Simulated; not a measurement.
# Li5O6Re, PBE +U: a self-consistent calculation at fixed positions

Program: an electronic-structure code (development build), plane waves with its own PAW datasets. The cell is disordered. It was generated, and needn't be a real material.

## Input

Lengths are in Å, energies in eV and positions fractional. Keys for the starting density, mixing and convergence are left out.

```yaml
crystal:
  lattice:
    - [4.456003, 0.632562, -0.282886]
    - [-0.870334, 5.50808, -0.081131]
    - [-0.688289, 1.039204, 4.46718]
  atoms:
    - { symbol: Li, position: [0.189032, 0.276631, 0.513379], spin: 0.0 }
    - { symbol: Li, position: [0.626429, 0.11115, 0.343773], spin: 0.0 }
    - { symbol: Li, position: [0.343844, 0.657562, 0.657219], spin: 0.0 }
    - { symbol: Li, position: [0.773702, 0.386771, 0.729564], spin: 0.0 }
    - { symbol: O, position: [0.005421, 0.913889, 0.564513], spin: 0.0 }
    - { symbol: O, position: [0.126735, 0.468654, 0.014737], spin: 0.0 }
    - { symbol: O, position: [0.179289, 0.817834, 0.945951], spin: 0.0 }
    - { symbol: O, position: [0.483483, 0.461967, 0.145768], spin: 0.0 }
    - { symbol: O, position: [0.225833, 0.942183, 0.29403], spin: 0.0 }
    - { symbol: O, position: [0.160917, 0.108907, 0.949292], spin: 0.0 }
    - { symbol: Li, position: [0.55408, 0.995693, 0.86201], spin: 0.0 }
    - { symbol: Re, position: [0.880156, 0.669869, 0.24998], spin: 2.0 }
kpoints:
  mp_grid: { grid: [4, 4, 4], shift: [0.5, 0.5, 0.5] }
magnetization:
  spin_polarized: true
scf:
  occupations: { method: fermi_dirac }
hamiltonian:
  pseudopotentials: { kind: paw }
  xc: pbe
  hubbard:
    projectors: all-electron-ortho-atomic
    sites: [{ species: Re, l: d, u_eff: 1.3 }]
basis:
  ecutwfc: 420
```

## Result

- Free energy: -15276.9722 eV per cell, -1273.0810 eV per atom (its zero depends on the PAW datasets)
- Energy extrapolated to zero smearing: -15276.8940 eV per cell
- Valence electrons: 66
- k-points at the start of the run: 32
- Spin: collinear
- Total spin moment of the cell: about 1.4 μB

Electrons near each atom are the smooth valence density's integral over a sphere (radii in Å: Li 1.40, O 0.95, Re 1.40). The spheres may overlap, only waves up to 11 Å⁻¹ are summed, and the values aren't ionic charges. The spin moments are the program's own, from other spheres that don't overlap.

| Atom | Electrons | Spin moment, μB |
|---|---|---|
| Li 1 | 3.18 | -0.01 |
| Li 2 | 3.31 | -0.01 |
| Li 3 | 3.49 | 0.00 |
| Li 4 | 3.08 | 0.01 |
| O 5 | 5.58 | -0.03 |
| O 6 | 5.59 | 0.01 |
| O 7 | 5.61 | -0.04 |
| O 8 | 5.58 | 0.08 |
| O 9 | 5.62 | -0.06 |
| O 10 | 5.56 | -0.08 |
| Li 11 | 3.21 | -0.01 |
| Re 12 | 13.64 | 0.92 |

Eigenvalues of the Hubbard occupation matrices (spin up; spin down):

- Re 12 5d: 0.41 0.63 0.81 0.90 0.93; 0.26 0.29 0.35 0.51 0.71

Long-wave Fourier components of the smooth valence density, as the integral over the cell of the density times exp(-iG·r), in electrons:

| h k l | d, Å | Re | Im |
|---|---|---|---|
| 0 1 0 | 5.425 | 0.26 | 11.1 |
| 0 0 1 | 4.442 | 8.27 | -11.2 |
| 1 0 0 | 4.438 | 13.8 | -10.3 |
| 0 1 1 | 3.909 | 1.24 | 4.83 |
| 1 1 0 | 3.481 | 1.01 | 1.17 |
| 1 0 -1 | 3.461 | -4.93 | -6.41 |
| 1 -1 0 | 3.391 | 4.28 | -15.1 |
| 1 -1 -1 | 3.154 | 8.21 | 5.17 |
| 0 1 -1 | 3.103 | -10.7 | -6.10 |
| 1 0 1 | 2.894 | 2.95 | -7.80 |
| 1 1 1 | 2.753 | 1.33 | 4.53 |
| 1 1 -1 | 2.727 | -5.21 | -7.51 |
| 0 2 0 | 2.712 | 6.46 | 1.76 |
| 0 2 1 | 2.598 | -0.49 | -2.48 |

This state isn't known to be the ground state.
